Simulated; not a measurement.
# Ni2S2, a composed functional: a self-consistent calculation at fixed positions

Program: an electronic-structure code (development build), plane waves with its own PAW datasets. The cell is a known structure type with other elements put in, then strained and with its atoms displaced. It was generated, and needn't be a real material.

## Input

Lengths are in Å, energies in eV and positions fractional. Keys for the starting density, mixing and convergence are left out.

```yaml
crystal:
  lattice:
    - [1.685668, 3.046478, -0.063156]
    - [-1.759692, 3.089216, -0.024906]
    - [-0.055703, -0.074041, 4.987879]
  atoms:
    - { symbol: Ni, position: [0.989765, 0.990714, 0.989703], spin: 2.0 }
    - { symbol: Ni, position: [0.017284, 0.991834, 0.493728], spin: 2.0 }
    - { symbol: S, position: [0.36506, 0.329861, 0.257285] }
    - { symbol: S, position: [0.666435, 0.668207, 0.759916] }
kpoints:
  mp_grid: { grid: [6, 6, 4], shift: [0, 0, 0] }
magnetization:
  spin_polarized: true
scf:
  occupations: { method: fermi_dirac }
hamiltonian:
  pseudopotentials: { kind: paw }
  xc: { preset: r2scan0, exx: 0.226 }
basis:
  ecutwfc: 500
```

## Result

- Free energy: -13499.6188 eV per cell, -3374.9047 eV per atom (its zero depends on the PAW datasets)
- Energy extrapolated to zero smearing: -13499.6188 eV per cell
- Valence electrons: 48
- k-points at the start of the run: 76
- Spin: collinear
- Total spin moment of the cell: about 0.0 μB

Electrons near each atom are the smooth valence density's integral over a sphere (radii in Å: Ni 1.38, S 1.32). The spheres may overlap, only waves up to 11 Å⁻¹ are summed, and the values aren't ionic charges. The spin moments are the program's own, from other spheres that don't overlap.

| Atom | Electrons | Spin moment, μB |
|---|---|---|
| Ni 1 | 17.85 | 1.46 |
| Ni 2 | 17.84 | -1.47 |
| S 3 | 5.67 | -0.01 |
| S 4 | 5.69 | 0.01 |

Long-wave Fourier components of the smooth valence density, as its integral over the cell times exp(-iG·r), in electrons:

| h k l | d, Å | Re | Im |
|---|---|---|---|
| 0 0 1 | 4.985 | 0.05 | 0.40 |
| 1 1 0 | 3.066 | 24.9 | 1.12 |
| 0 1 0 | 3.035 | 24.5 | 1.48 |
| 1 0 0 | 2.971 | 23.8 | -0.28 |
| 1 1 -1 | 2.647 | -3.75 | 2.12 |
| 0 1 1 | 2.599 | -3.55 | 0.58 |
| 1 0 -1 | 2.591 | 3.33 | 1.70 |
| 0 1 -1 | 2.586 | 3.43 | -0.03 |
| 1 1 1 | 2.578 | 3.28 | 2.05 |
| 1 0 1 | 2.515 | -3.04 | 2.91 |
| 0 0 2 | 2.493 | 20.8 | 2.96 |
| 1 1 -2 | 1.963 | 21.1 | -1.47 |
| 1 0 -2 | 1.942 | 21.0 | -2.57 |
| 0 1 2 | 1.931 | 20.7 | 3.19 |

This state isn't known to be the ground state.
